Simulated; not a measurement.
# LuSi2Ru2, PBE with spin-orbit coupling: a self-consistent calculation at fixed positions

Program: an electronic-structure code (development build), plane waves with its own PAW datasets. The cell is strained, with displaced atoms. It was generated, and needn't be a real material.

## Input

Lengths are in Å, energies in eV and positions fractional. Keys for the starting density, mixing and convergence are left out.

```yaml
crystal:
  lattice:
    - [0.066693, 4.042155, -0.044985]
    - [4.192398, 0.066693, -0.086218]
    - [2.227704, 2.105639, -4.899685]
  atoms:
    - { symbol: Lu, position: [0.991064, 0.997545, 0.998394] }
    - { symbol: Si, position: [0.392966, 0.378528, 0.235169] }
    - { symbol: Si, position: [0.610806, 0.618624, 0.745952] }
    - { symbol: Ru, position: [0.726806, 0.249503, 0.498914], spin: 2, spin_axis: [0.38545, 0.36433, -0.84776] }
    - { symbol: Ru, position: [0.267748, 0.753442, 0.489739], spin: 2, spin_axis: [0.38545, 0.36433, -0.84776] }
kpoints:
  mp_grid: { grid: [5, 5, 4], shift: [0.0, 0.5, 0.0] }
magnetization:
  noncollinear: true
  spin_orbit: true
scf:
  occupations: { method: gaussian, width: 0.1532 }
hamiltonian:
  pseudopotentials: { kind: paw_fr }
  xc: pbe
basis:
  ecutwfc: 420
```

## Result

- Free energy: -27785.6596 eV per cell, -5557.1319 eV per atom (its zero depends on the PAW datasets)
- Energy extrapolated to zero smearing: -27785.6412 eV per cell
- Valence electrons: 65
- k-points at the start of the run: 100
- Spin: spinor wavefunctions, with every site's spin moment under 0.01 μB

Electrons near each atom are the smooth valence density's integral over a sphere (radii in Å: Lu 1.40, Si 1.40, Ru 1.40). The spheres may overlap, only waves up to 11 Å⁻¹ are summed, and the values aren't ionic charges.

| Atom | Electrons |
|---|---|
| Lu 1 | 22.82 |
| Si 2 | 3.99 |
| Si 3 | 4.03 |
| Ru 4 | 15.46 |
| Ru 5 | 15.46 |

Long-wave Fourier components of the smooth valence density, as its integral over the cell times exp(-iG·r), in electrons:

| h k l | d, Å | Re | Im |
|---|---|---|---|
| 0 0 1 | 4.830 | -4.88 | -0.71 |
| 0 1 1 | 3.900 | 17.2 | 0.32 |
| 0 1 0 | 3.787 | 16.9 | 0.27 |
| 1 0 1 | 3.755 | 19.1 | 1.29 |
| 1 0 0 | 3.700 | 13.4 | 1.06 |
| 1 1 1 | 2.955 | 0.06 | 0.69 |
| 1 -1 0 | 2.863 | 0.17 | 0.15 |
| 0 1 2 | 2.604 | 15.8 | 0.63 |
| 1 1 2 | 2.571 | 31.7 | 2.71 |
| 1 0 2 | 2.544 | 15.1 | 1.16 |
| 0 1 -1 | 2.505 | 15.3 | 0.08 |
| 1 0 -1 | 2.493 | 18.3 | 0.60 |
| 1 -1 -1 | 2.477 | 30.7 | 0.31 |
| 1 1 0 | 2.473 | 30.7 | 1.19 |

This state isn't known to be the ground state.
